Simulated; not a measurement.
# Au2Pb2S2, a composed functional: a self-consistent calculation at fixed positions

Program: an electronic-structure code (development build), plane waves with its own PAW datasets. The cell is a known structure type with other elements put in, at an estimated volume. It was generated, and needn't be a real material.

## Input

Lengths are in Å, energies in eV and positions fractional. Keys for the starting density, mixing and convergence are left out.

```yaml
crystal:
  lattice:
    - [3.195637, 3.925987, 0.0]
    - [3.195637, -3.925987, 0.0]
    - [0.0, 0.0, -6.355463]
  atoms:
    - { symbol: Au, position: [0.0, 0.0, 0.0] }
    - { symbol: Au, position: [0.0, 0.0, 0.5] }
    - { symbol: Pb, position: [0.369, 0.631, 0.75] }
    - { symbol: Pb, position: [0.631, 0.369, 0.25] }
    - { symbol: S, position: [0.7933, 0.2067, 0.75] }
    - { symbol: S, position: [0.2067, 0.7933, 0.25] }
kpoints:
  mp_grid: { grid: [2, 2, 2], shift: [0, 0, 0] }
magnetization:
  spin_polarized: false
scf:
  occupations: { method: fermi_dirac }
hamiltonian:
  pseudopotentials: { kind: paw }
  xc:
    exchange: pbe
    correlation: pbe
    exx: { coeff: 0.375, omega: 0.219 }
basis:
  ecutwfc: 420
```

## Result

The hybrid ran on the mesh above. Its free energy and density were then corrected to a 4×4×3 mesh, by adding the change that a PBE run showed between the two meshes.

- Free energy: -51937.2522 eV per cell, -8656.2087 eV per atom (its zero depends on the PAW datasets)
- Valence electrons: 78
- k-points at the start of the run: 6
- Spin: not polarised

Electrons near each atom are the smooth valence density's integral over a sphere (radii in Å: Au 1.40, Pb 1.40, S 1.32). The spheres may overlap, only waves up to 11 Å⁻¹ are summed, and the values aren't ionic charges.

| Atom | Electrons |
|---|---|
| Au 1 | 18.04 |
| Au 2 | 18.04 |
| Pb 3 | 11.76 |
| Pb 4 | 11.76 |
| S 5 | 5.50 |
| S 6 | 5.50 |

Long-wave Fourier components of the smooth valence density, as its integral over the cell times exp(-iG·r), in electrons:

| h k l | d, Å | Re | Im |
|---|---|---|---|
| 0 1 0 | 4.957 | 19.3 | 0.00 |
| 1 0 0 | 4.957 | 19.3 | 0.00 |
| 1 -1 0 | 3.926 | 20.6 | 0.00 |
| 1 0 1 | 3.909 | 6.48 | 0.00 |
| 1 0 -1 | 3.909 | -6.48 | 0.00 |
| 0 1 1 | 3.909 | -6.48 | 0.00 |
| 0 1 -1 | 3.909 | 6.48 | 0.00 |
| 1 -1 1 | 3.340 | -19.4 | 0.00 |
| 1 -1 -1 | 3.340 | 19.4 | 0.00 |
| 1 1 0 | 3.196 | 46.2 | 0.00 |
| 0 0 2 | 3.178 | 3.27 | 0.00 |
| 0 1 2 | 2.675 | 28.8 | 0.00 |
| 0 1 -2 | 2.675 | 28.8 | 0.00 |
| 1 0 2 | 2.675 | 28.8 | 0.00 |

This state isn't known to be the ground state.
